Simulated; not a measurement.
# AuC4H12, a composed functional: a self-consistent calculation at fixed positions

Program: an electronic-structure code (development build), plane waves with its own PAW datasets. The system is an isolated atom, molecule or cluster in a periodic box.

## Input

Lengths are in Å, energies in eV and positions fractional. Keys for the starting density, mixing and convergence are left out.

```yaml
crystal:
  lattice:
    - [12.645775, 0.0, 0.0]
    - [0.0, 13.017901, 0.0]
    - [0.0, 0.0, 12.982182]
  atoms:
    - { symbol: Au, position: [0.497432719, 0.507258948, 0.505522024] }
    - { symbol: C, position: [0.398179429, 0.384116865, 0.473684643] }
    - { symbol: H, position: [0.429909387, 0.313907171, 0.523227212] }
    - { symbol: H, position: [0.323144495, 0.420243213, 0.50491983] }
    - { symbol: H, position: [0.409051685, 0.367706572, 0.395829579] }
    - { symbol: C, position: [0.411792118, 0.614483539, 0.569815306] }
    - { symbol: H, position: [0.365717297, 0.59135385, 0.618059817] }
    - { symbol: H, position: [0.453434479, 0.686092829, 0.572626106] }
    - { symbol: H, position: [0.355006256, 0.65061058, 0.495454747] }
    - { symbol: C, position: [0.57917132, 0.533964251, 0.385416225] }
    - { symbol: H, position: [0.616490396, 0.474278627, 0.343737281] }
    - { symbol: H, position: [0.520040235, 0.564851079, 0.314770859] }
    - { symbol: H, position: [0.628415779, 0.601850228, 0.400686446] }
    - { symbol: C, position: [0.59255278, 0.458460989, 0.608272452] }
    - { symbol: H, position: [0.587075351, 0.379995138, 0.642690238] }
    - { symbol: H, position: [0.676855505, 0.466295157, 0.580680976] }
    - { symbol: H, position: [0.590220084, 0.507897652, 0.685229141] }
kpoints:
  mp_grid: { grid: [1, 1, 1], shift: [0.0, 0.0, 0.0] }
magnetization:
  spin_polarized: true
scf:
  occupations: { method: gaussian, width: 0.0193 }
hamiltonian:
  pseudopotentials: { kind: paw }
  xc: { exchange: r2scan, correlation: pbesol }
basis:
  ecutwfc: 500
```

## Result

- Free energy: -14374.1527 eV per cell, -845.5384 eV per atom (its zero depends on the PAW datasets)
- Energy extrapolated to zero smearing: -14374.1527 eV per cell
- Valence electrons: 47
- k-points at the start of the run: 1
- Spin: collinear
- Total spin moment of the cell: about 1.0 μB

Electrons near each atom are the smooth valence density's integral over a sphere (radii in Å: Au 1.40, C 1.06, H 0.66). The spheres may overlap, only waves up to 11 Å⁻¹ are summed, and the values aren't ionic charges. The spin moments are the program's own, from other spheres that don't overlap.

| Atom | Electrons | Spin moment, μB |
|---|---|---|
| Au 1 | 18.69 | 0.15 |
| C 2 | 4.33 | 0.10 |
| H 3 | 0.77 | -0.01 |
| H 4 | 0.82 | -0.01 |
| H 5 | 0.94 | 0.00 |
| C 6 | 4.60 | -0.04 |
| H 7 | 1.15 | 0.01 |
| H 8 | 0.90 | 0.01 |
| H 9 | 0.69 | 0.01 |
| C 10 | 4.49 | 0.05 |
| H 11 | 0.92 | -0.01 |
| H 12 | 0.71 | 0.00 |
| H 13 | 0.87 | 0.01 |
| C 14 | 4.38 | 0.02 |
| H 15 | 0.84 | 0.00 |
| H 16 | 0.84 | 0.00 |
| H 17 | 0.78 | 0.01 |

Long-wave Fourier components of the smooth valence density, as its integral over the cell times exp(-iG·r), in electrons:

| h k l | d, Å | Re | Im |
|---|---|---|---|
| 0 1 0 | 13.018 | -40.8 | 0.77 |
| 0 0 1 | 12.982 | -40.6 | 2.00 |
| 1 0 0 | 12.646 | -40.3 | -0.91 |
| 0 1 1 | 9.192 | 34.9 | -1.84 |
| 0 1 -1 | 9.192 | 35.5 | 0.98 |
| 1 1 0 | 9.071 | 35.4 | -1.86 |
| 1 -1 0 | 9.071 | 35.1 | 0.02 |
| 1 0 1 | 9.059 | 35.6 | 0.86 |
| 1 0 -1 | 9.059 | 34.5 | 3.82 |
| 1 1 1 | 7.436 | -30.7 | 3.46 |
| 1 1 -1 | 7.436 | -30.5 | -3.31 |
| 1 -1 1 | 7.436 | -31.3 | -2.60 |
| 1 -1 -1 | 7.436 | -30.1 | 0.24 |
| 0 2 0 | 6.509 | 26.9 | -1.35 |

This state isn't known to be the ground state.
